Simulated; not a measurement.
# Ir2Li2Sn8, a composed functional: a self-consistent calculation at fixed positions

Program: an electronic-structure code (development build), plane waves with its own PAW datasets. The cell is a slab in vacuum. It was generated, and needn't be a real material.

## Input

Lengths are in Å, energies in eV and positions fractional. Keys for the starting density, mixing and convergence are left out.

```yaml
crystal:
  lattice:
    - [9.386085, 0.0, 0.0]
    - [0.028087, 7.454506, 0.0]
    - [0.0, 0.0, 11.984887]
  atoms:
    - { symbol: Ir, position: [0.171979, 0.850927, 0.228246] }
    - { symbol: Ir, position: [0.700641, 0.83439, 0.238044] }
    - { symbol: Li, position: [0.148396, 0.111398, 0.117287] }
    - { symbol: Li, position: [0.674545, 0.154282, 0.091151] }
    - { symbol: Sn, position: [0.589903, 0.498471, 0.173683] }
    - { symbol: Sn, position: [0.949766, 0.609041, 0.26867] }
    - { symbol: Sn, position: [0.261181, 0.494729, 0.193329] }
    - { symbol: Sn, position: [0.929707, 0.404159, 0.103388] }
    - { symbol: Sn, position: [0.425307, 0.914016, 0.126356] }
    - { symbol: Sn, position: [0.071267, 0.755336, 0.054741] }
    - { symbol: Sn, position: [0.929625, 0.087992, 0.24033] }
    - { symbol: Sn, position: [0.73746, 0.769032, 0.045633] }
kpoints:
  mp_grid: { grid: [2, 3, 1], shift: [0.0, 0.5, 0.0] }
magnetization:
  spin_polarized: false
scf:
  occupations: { method: fermi_dirac }
  lower_state_search: "off"
hamiltonian:
  pseudopotentials: { kind: paw }
  xc:
    exchange: { pbe: { weight: 1.0, kappa: 0.718, mu: 0.2205 } }
    correlation: lyp
basis:
  ecutwfc: 420
```

## Result

- Free energy: -72398.6475 eV per cell, -6033.2206 eV per atom (its zero depends on the PAW datasets)
- Energy extrapolated to zero smearing: -72398.4932 eV per cell
- Valence electrons: 152
- k-points at the start of the run: 4
- Spin: not polarised

Electrons near each atom are the smooth valence density's integral over a sphere (radii in Å: Ir 1.40, Li 1.40, Sn 1.40). The spheres may overlap, only waves up to 11 Å⁻¹ are summed, and the values aren't ionic charges.

| Atom | Electrons |
|---|---|
| Ir 1 | 16.05 |
| Ir 2 | 15.94 |
| Li 3 | 2.94 |
| Li 4 | 2.53 |
| Sn 5 | 12.20 |
| Sn 6 | 12.37 |
| Sn 7 | 12.17 |
| Sn 8 | 12.42 |
| Sn 9 | 12.15 |
| Sn 10 | 12.43 |
| Sn 11 | 12.21 |
| Sn 12 | 12.40 |

Long-wave Fourier components of the smooth valence density, as its integral over the cell times exp(-iG·r), in electrons:

| h k l | d, Å | Re | Im |
|---|---|---|---|
| 0 0 1 | 11.985 | 63.5 | -113 |
| 1 0 0 | 9.386 | 26.3 | 12.0 |
| 0 1 0 | 7.455 | -1.34 | 47.3 |
| 1 0 1 | 7.390 | 11.2 | -12.8 |
| 1 0 -1 | 7.390 | 0.45 | 23.7 |
| 0 1 1 | 6.330 | 28.5 | 20.7 |
| 0 1 -1 | 6.330 | -33.8 | 19.3 |
| 0 0 2 | 5.992 | -44.7 | -64.5 |
| 1 1 0 | 5.848 | -6.16 | 0.05 |
| 1 -1 0 | 5.827 | -1.98 | -3.11 |
| 1 1 1 | 5.256 | -7.06 | -5.24 |
| 1 1 -1 | 5.256 | -5.97 | -2.96 |
| 1 -1 1 | 5.240 | -3.45 | -3.94 |
| 1 -1 -1 | 5.240 | -6.51 | -3.87 |

This state isn't known to be the ground state.
